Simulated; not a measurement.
# Tm4Pb2Pd4, PBEsol: a self-consistent calculation at fixed positions

Program: an electronic-structure code (development build), plane waves with its own PAW datasets. The cell is strained, with displaced atoms. It was generated, and needn't be a real material.

## Input

Lengths are in Å, energies in eV and positions fractional. Keys for the starting density, mixing and convergence are left out.

```yaml
crystal:
  lattice:
    - [7.875733, -0.015323, 0.106687]
    - [-0.015323, 7.623538, 0.138726]
    - [0.049728, 0.064661, 3.659997]
  atoms:
    - { symbol: Tm, position: [0.173389, 0.676579, 0.49112] }
    - { symbol: Tm, position: [0.334031, 0.172153, 0.511033] }
    - { symbol: Tm, position: [0.835559, 0.329641, 0.488104] }
    - { symbol: Tm, position: [0.672752, 0.821072, 0.506821] }
    - { symbol: Pb, position: [0.998232, 0.992178, 0.999446] }
    - { symbol: Pb, position: [0.498549, 0.496889, 0.002317] }
    - { symbol: Pd, position: [0.364756, 0.865753, 0.002187] }
    - { symbol: Pd, position: [0.126936, 0.371459, 0.999321] }
    - { symbol: Pd, position: [0.632176, 0.128873, 0.999702] }
    - { symbol: Pd, position: [0.868764, 0.638038, 0.999399] }
kpoints:
  mp_grid: { grid: [3, 3, 5], shift: [0.0, 0.0, 0.0] }
magnetization:
  spin_polarized: false
scf:
  occupations: { method: fermi_dirac }
  lower_state_search: "off"
hamiltonian:
  pseudopotentials: { kind: paw }
  xc: pbesol
basis:
  ecutwfc: 420
```

## Result

- Free energy: -102325.2488 eV per cell, -10232.5249 eV per atom (its zero depends on the PAW datasets)
- Energy extrapolated to zero smearing: -102324.4796 eV per cell
- Valence electrons: 192
- k-points at the start of the run: 23
- Spin: not polarised

Electrons near each atom are the smooth valence density's integral over a sphere (radii in Å: Tm 1.40, Pb 1.40, Pd 1.40). The spheres may overlap, only waves up to 11 Å⁻¹ are summed, and the values aren't ionic charges.

| Atom | Electrons |
|---|---|
| Tm 1 | 20.97 |
| Tm 2 | 20.92 |
| Tm 3 | 20.93 |
| Tm 4 | 20.96 |
| Pb 5 | 12.08 |
| Pb 6 | 12.07 |
| Pd 7 | 17.37 |
| Pd 8 | 17.33 |
| Pd 9 | 17.33 |
| Pd 10 | 17.38 |

Long-wave Fourier components of the smooth valence density, as its integral over the cell times exp(-iG·r), in electrons:

| h k l | d, Å | Re | Im |
|---|---|---|---|
| 1 0 0 | 7.873 | 0.82 | -0.02 |
| 0 1 0 | 7.620 | -0.23 | 2.22 |
| 1 -1 0 | 5.488 | -23.9 | -0.83 |
| 1 1 0 | 5.463 | -23.9 | 0.56 |
| 2 0 0 | 3.937 | -23.4 | 2.14 |
| 0 2 0 | 3.810 | -28.0 | 1.26 |
| 0 0 1 | 3.657 | 1.86 | -0.47 |
| 2 -1 0 | 3.504 | -14.3 | 3.81 |
| 2 1 0 | 3.491 | 12.4 | -3.40 |
| 1 -2 0 | 3.436 | 10.3 | -3.54 |
| 1 2 0 | 3.423 | -10.6 | 2.60 |
| 1 0 1 | 3.352 | 0.94 | -1.47 |
| 0 1 1 | 3.344 | 0.84 | 2.22 |
| 1 0 -1 | 3.283 | 0.00 | 1.85 |

This state isn't known to be the ground state.
